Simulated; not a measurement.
# EuAg4Bi2, PBE +U: a self-consistent calculation at fixed positions

Program: an electronic-structure code (development build), plane waves with its own PAW datasets. The cell is a known structure type with other elements put in, at an estimated volume. It was generated, and needn't be a real material.

## Input

Lengths are in Å, energies in eV and positions fractional. Keys for the starting density, mixing and convergence are left out.

```yaml
crystal:
  lattice:
    - [2.363856, 4.094312, 0.0]
    - [-2.363856, 4.094312, 0.0]
    - [0.0, -2.729541, 8.236313]
  atoms:
    - { symbol: Eu, position: [0.0, 0.0, 0.0] }
    - { symbol: Ag, position: [0.14196, 0.14196, 0.42588] }
    - { symbol: Ag, position: [0.85804, 0.85804, 0.57412] }
    - { symbol: Ag, position: [0.43411, 0.43411, 0.30233] }
    - { symbol: Ag, position: [0.56589, 0.56589, 0.69767] }
    - { symbol: Bi, position: [0.25634, 0.25634, 0.76902] }
    - { symbol: Bi, position: [0.74366, 0.74366, 0.23098] }
kpoints:
  mp_grid: { grid: [5, 5, 3], shift: [0.0, 0.0, 0.0] }
magnetization:
  spin_polarized: false
scf:
  occupations: { method: cold, width: 0.0341 }
hamiltonian:
  pseudopotentials: { kind: paw }
  xc: pbe
  hubbard:
    projectors: all-electron-ortho-atomic
    sites: [{ species: Eu, l: f, u_eff: 7.08 }]
basis:
  ecutwfc: 420
```

## Result

- Free energy: -63914.0403 eV per cell, -9130.5772 eV per atom (its zero depends on the PAW datasets)
- Energy extrapolated to zero smearing: -63914.0389 eV per cell
- Valence electrons: 123
- k-points at the start of the run: 24
- Spin: not polarised

Electrons near each atom are the smooth valence density's integral over a sphere (radii in Å: Eu 1.40, Ag 1.40, Bi 1.40). The spheres may overlap, only waves up to 11 Å⁻¹ are summed, and the values aren't ionic charges.

| Atom | Electrons |
|---|---|
| Eu 1 | 14.60 |
| Ag 2 | 18.06 |
| Ag 3 | 18.06 |
| Ag 4 | 18.12 |
| Ag 5 | 18.12 |
| Bi 6 | 13.00 |
| Bi 7 | 13.00 |

Eigenvalues of the Hubbard occupation matrices (for one spin):

- Eu 1 4f: 0.00 0.00 0.01 0.15 1.00 1.00 1.00

Long-wave Fourier components of the smooth valence density, as its integral over the cell times exp(-iG·r), in electrons:

| h k l | d, Å | Re | Im |
|---|---|---|---|
| 0 0 1 | 8.236 | -24.9 | 0.00 |
| 0 0 2 | 4.118 | -14.0 | 0.00 |
| 0 1 0 | 4.039 | 2.36 | 0.00 |
| 1 1 -1 | 4.039 | 2.36 | 0.00 |
| 1 0 0 | 4.039 | 2.36 | 0.00 |
| 1 1 0 | 3.886 | 5.32 | 0.00 |
| 0 1 -1 | 3.886 | 5.33 | 0.00 |
| 1 0 -1 | 3.886 | 5.33 | 0.00 |
| 1 1 -2 | 3.413 | 0.88 | 0.00 |
| 0 1 1 | 3.413 | 0.88 | 0.00 |
| 1 0 1 | 3.413 | 0.88 | 0.00 |
| 1 1 1 | 3.153 | 12.6 | 0.00 |
| 0 1 -2 | 3.153 | 12.6 | 0.00 |
| 1 0 -2 | 3.153 | 12.6 | 0.00 |

This state isn't known to be the ground state.
